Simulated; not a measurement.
# As2Os2O7, r2SCAN: a self-consistent calculation at fixed positions

Program: an electronic-structure code (development build), plane waves with its own PAW datasets. The cell is a known structure type with other elements put in, then strained and with its atoms displaced. It was generated, and needn't be a real material.

## Input

Lengths are in Å, energies in eV and positions fractional. Keys for the starting density, mixing and convergence are left out.

```yaml
crystal:
  lattice:
    - [3.271966, 4.234383, -0.016708]
    - [3.403884, -4.336008, -0.00481]
    - [1.061267, -0.009565, -4.821696]
  atoms:
    - { symbol: As, position: [0.758241, 0.764222, 0.423913] }
    - { symbol: As, position: [0.228271, 0.217986, 0.615937] }
    - { symbol: Os, position: [0.70462, 0.307986, 0.970044] }
    - { symbol: Os, position: [0.29723, 0.685184, 0.000824] }
    - { symbol: O, position: [0.613792, 0.597865, 0.729136] }
    - { symbol: O, position: [0.401455, 0.388097, 0.292224] }
    - { symbol: O, position: [0.001297, 0.004761, 0.503133] }
    - { symbol: O, position: [0.594618, 0.909751, 0.200548] }
    - { symbol: O, position: [0.067796, 0.389848, 0.782218] }
    - { symbol: O, position: [0.388496, 0.083117, 0.778428] }
    - { symbol: O, position: [0.914586, 0.603906, 0.213056] }
kpoints:
  mp_grid: { grid: [4, 4, 4], shift: [0.0, 0.0, 0.5] }
magnetization:
  spin_polarized: false
scf:
  occupations: { method: fermi_dirac, width: 0.0121 }
  lower_state_search: "off"
hamiltonian:
  pseudopotentials: { kind: paw }
  xc: r2scan
basis:
  ecutwfc: 500
```

## Result

- Free energy: -36489.4175 eV per cell, -3317.2198 eV per atom (its zero depends on the PAW datasets)
- Energy extrapolated to zero smearing: -36489.4175 eV per cell
- Valence electrons: 104
- k-points at the start of the run: 32
- Spin: not polarised

Electrons near each atom are the smooth valence density's integral over a sphere (radii in Å: As 1.40, Os 1.40, O 0.95). The spheres may overlap, only waves up to 11 Å⁻¹ are summed, and the values aren't ionic charges.

| Atom | Electrons |
|---|---|
| As 1 | 16.53 |
| As 2 | 17.55 |
| Os 3 | 14.79 |
| Os 4 | 14.61 |
| O 5 | 5.91 |
| O 6 | 5.76 |
| O 7 | 5.96 |
| O 8 | 5.76 |
| O 9 | 5.93 |
| O 10 | 6.07 |
| O 11 | 5.80 |

Long-wave Fourier components of the smooth valence density, as its integral over the cell times exp(-iG·r), in electrons:

| h k l | d, Å | Re | Im |
|---|---|---|---|
| 0 1 0 | 5.263 | -8.53 | -0.50 |
| 1 0 0 | 5.110 | -7.14 | 0.59 |
| 0 0 1 | 4.818 | 2.25 | 5.15 |
| 1 -1 0 | 4.284 | 12.4 | -0.92 |
| 0 1 1 | 3.910 | 5.65 | -0.18 |
| 1 0 1 | 3.854 | 3.27 | 0.01 |
| 0 1 -1 | 3.280 | -30.5 | -0.92 |
| 1 1 0 | 3.256 | -11.7 | -3.22 |
| 1 0 -1 | 3.237 | -23.9 | -1.73 |
| 1 -1 1 | 3.206 | -37.6 | 1.86 |
| 1 -1 -1 | 3.197 | -41.2 | 0.36 |
| 1 1 1 | 3.021 | 38.5 | 1.01 |
| 1 -2 0 | 2.645 | 14.2 | 0.09 |
| 0 2 0 | 2.631 | -16.9 | -2.27 |

This state isn't known to be the ground state.
